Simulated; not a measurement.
# AuAs2F12, PBE: a self-consistent calculation at fixed positions

Program: an electronic-structure code (development build), plane waves with its own PAW datasets. The cell is disordered. It was generated, and needn't be a real material.

## Input

Lengths are in Å, energies in eV and positions fractional. Keys for the starting density, mixing and convergence are left out.

```yaml
crystal:
  lattice:
    - [5.7195, 1.767196, 1.105465]
    - [0.37308, 6.756213, 0.833788]
    - [0.609071, 0.497523, 6.236329]
  atoms:
    - { symbol: Au, position: [0.087065, 0.176446, 0.84367] }
    - { symbol: As, position: [0.171156, 0.986342, 0.363423] }
    - { symbol: As, position: [0.315697, 0.480381, 0.405243] }
    - { symbol: F, position: [0.738337, 0.184327, 0.257575] }
    - { symbol: F, position: [0.636633, 0.951995, 0.147132] }
    - { symbol: F, position: [0.577876, 0.509772, 0.837147] }
    - { symbol: F, position: [0.393433, 0.284487, 0.039479] }
    - { symbol: F, position: [0.841571, 0.367221, 0.478057] }
    - { symbol: F, position: [0.500009, 0.824881, 0.934512] }
    - { symbol: F, position: [0.545053, 0.010361, 0.534732] }
    - { symbol: F, position: [0.706859, 0.0506, 0.785972] }
    - { symbol: F, position: [0.973301, 0.697114, 0.173023] }
    - { symbol: F, position: [0.605556, 0.696567, 0.432102] }
    - { symbol: F, position: [0.768081, 0.539986, 0.071287] }
    - { symbol: F, position: [0.125441, 0.640105, 0.819679] }
kpoints:
  mp_grid: { grid: [3, 3, 3], shift: [0.5, 0.0, 0.5] }
magnetization:
  spin_polarized: false
scf:
  occupations: { method: gaussian, width: 0.1002 }
  lower_state_search: "off"
hamiltonian:
  pseudopotentials: { kind: paw }
  xc: pbe
basis:
  ecutwfc: 420
```

## Result

- Free energy: -32524.1440 eV per cell, -2168.2763 eV per atom (its zero depends on the PAW datasets)
- Energy extrapolated to zero smearing: -32524.0678 eV per cell
- Valence electrons: 133
- k-points at the start of the run: 14
- Spin: not polarised

Electrons near each atom are the smooth valence density's integral over a sphere (radii in Å: Au 1.40, As 1.40, F 0.96). The spheres may overlap, only waves up to 11 Å⁻¹ are summed, and the values aren't ionic charges.

| Atom | Electrons |
|---|---|
| Au 1 | 17.25 |
| As 2 | 12.97 |
| As 3 | 12.93 |
| F 4 | 6.45 |
| F 5 | 6.35 |
| F 6 | 6.33 |
| F 7 | 6.43 |
| F 8 | 6.43 |
| F 9 | 6.37 |
| F 10 | 6.41 |
| F 11 | 6.38 |
| F 12 | 6.40 |
| F 13 | 6.40 |
| F 14 | 6.36 |
| F 15 | 6.41 |

Long-wave Fourier components of the smooth valence density, as its integral over the cell times exp(-iG·r), in electrons:

| h k l | d, Å | Re | Im |
|---|---|---|---|
| 0 1 0 | 6.318 | 4.82 | -7.78 |
| 0 0 1 | 5.971 | 3.86 | -6.87 |
| 1 0 0 | 5.509 | -5.17 | -0.09 |
| 1 1 0 | 5.030 | -1.97 | -8.56 |
| 1 0 1 | 4.645 | 6.36 | 10.5 |
| 1 1 1 | 4.611 | -0.73 | -1.29 |
| 0 1 1 | 4.601 | 8.46 | 0.74 |
| 0 1 -1 | 4.118 | -7.34 | -1.99 |
| 1 0 -1 | 3.635 | 0.37 | 3.13 |
| 1 -1 0 | 3.616 | 4.46 | 9.08 |
| 1 1 -1 | 3.369 | -17.9 | 1.61 |
| 1 -1 1 | 3.232 | -6.97 | -2.22 |
| 1 2 0 | 3.224 | -11.4 | -17.2 |
| 1 2 1 | 3.197 | -16.8 | -12.3 |

This state isn't known to be the ground state.
